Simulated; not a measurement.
# Zr2Mg2O8, r2SCAN: a self-consistent calculation at fixed positions

Program: an electronic-structure code (development build), plane waves with its own PAW datasets. The cell is a known structure type with other elements put in, then strained and with its atoms displaced. It was generated, and needn't be a real material.

## Input

Lengths are in Å, energies in eV and positions fractional. Keys for the starting density, mixing and convergence are left out.

```yaml
crystal:
  lattice:
    - [2.839066, 4.091387, -0.016172]
    - [2.816958, -4.076448, -0.004399]
    - [0.023596, 0.009125, -6.462944]
  atoms:
    - { symbol: Zr, position: [0.012013, 0.005755, 0.999852] }
    - { symbol: Zr, position: [0.998082, 0.002962, 0.500199] }
    - { symbol: Mg, position: [0.357179, 0.625496, 0.75363] }
    - { symbol: Mg, position: [0.649741, 0.372987, 0.242858] }
    - { symbol: O, position: [0.738429, 0.76436, 0.748032] }
    - { symbol: O, position: [0.2685, 0.226499, 0.257649] }
    - { symbol: O, position: [0.773417, 0.746784, 0.24357] }
    - { symbol: O, position: [0.216432, 0.242673, 0.752186] }
    - { symbol: O, position: [0.743103, 0.247658, 0.04141] }
    - { symbol: O, position: [0.258838, 0.756983, 0.546499] }
    - { symbol: O, position: [0.245612, 0.755187, 0.952101] }
    - { symbol: O, position: [0.742686, 0.250817, 0.455828] }
kpoints:
  mp_grid: { grid: [4, 4, 3], shift: [0.0, 0.0, 0.5] }
magnetization:
  spin_polarized: false
scf:
  occupations: { method: fermi_dirac }
  lower_state_search: "off"
hamiltonian:
  pseudopotentials: { kind: paw }
  xc: r2scan
total_charge: -2
basis:
  ecutwfc: 500
```

## Result

- Free energy: -16780.4305 eV per cell, -1398.3692 eV per atom (its zero depends on the PAW datasets)
- Energy extrapolated to zero smearing: -16780.2572 eV per cell
- Valence electrons: 94
- k-points at the start of the run: 26
- Spin: not polarised

Electrons near each atom are the smooth valence density's integral over a sphere (radii in Å: Zr 1.40, Mg 1.40, O 0.95). The spheres may overlap, only waves up to 11 Å⁻¹ are summed, and the values aren't ionic charges.

| Atom | Electrons |
|---|---|
| Zr 1 | 10.52 |
| Zr 2 | 10.42 |
| Mg 3 | 12.68 |
| Mg 4 | 13.01 |
| O 5 | 5.82 |
| O 6 | 5.85 |
| O 7 | 5.87 |
| O 8 | 5.91 |
| O 9 | 5.80 |
| O 10 | 5.76 |
| O 11 | 5.82 |
| O 12 | 5.77 |

Long-wave Fourier components of the smooth valence density, as its integral over the cell times exp(-iG·r), in electrons:

| h k l | d, Å | Re | Im |
|---|---|---|---|
| 0 0 1 | 6.463 | 0.60 | 0.34 |
| 1 0 0 | 4.662 | 6.96 | -0.20 |
| 0 1 0 | 4.638 | 7.02 | -0.47 |
| 1 -1 0 | 4.084 | 12.6 | -1.23 |
| 1 0 1 | 3.794 | 18.2 | 0.24 |
| 0 1 1 | 3.776 | -17.1 | 0.16 |
| 1 0 -1 | 3.767 | -17.8 | -0.51 |
| 0 1 -1 | 3.760 | 16.4 | -0.07 |
| 1 -1 1 | 3.457 | -18.8 | -0.59 |
| 1 -1 -1 | 3.448 | 18.5 | -1.09 |
| 0 0 2 | 3.231 | -5.27 | -0.02 |
| 1 1 0 | 2.828 | 25.0 | -1.56 |
| 1 0 2 | 2.665 | 18.9 | -0.01 |
| 0 1 2 | 2.657 | 19.2 | -0.32 |

This state isn't known to be the ground state.
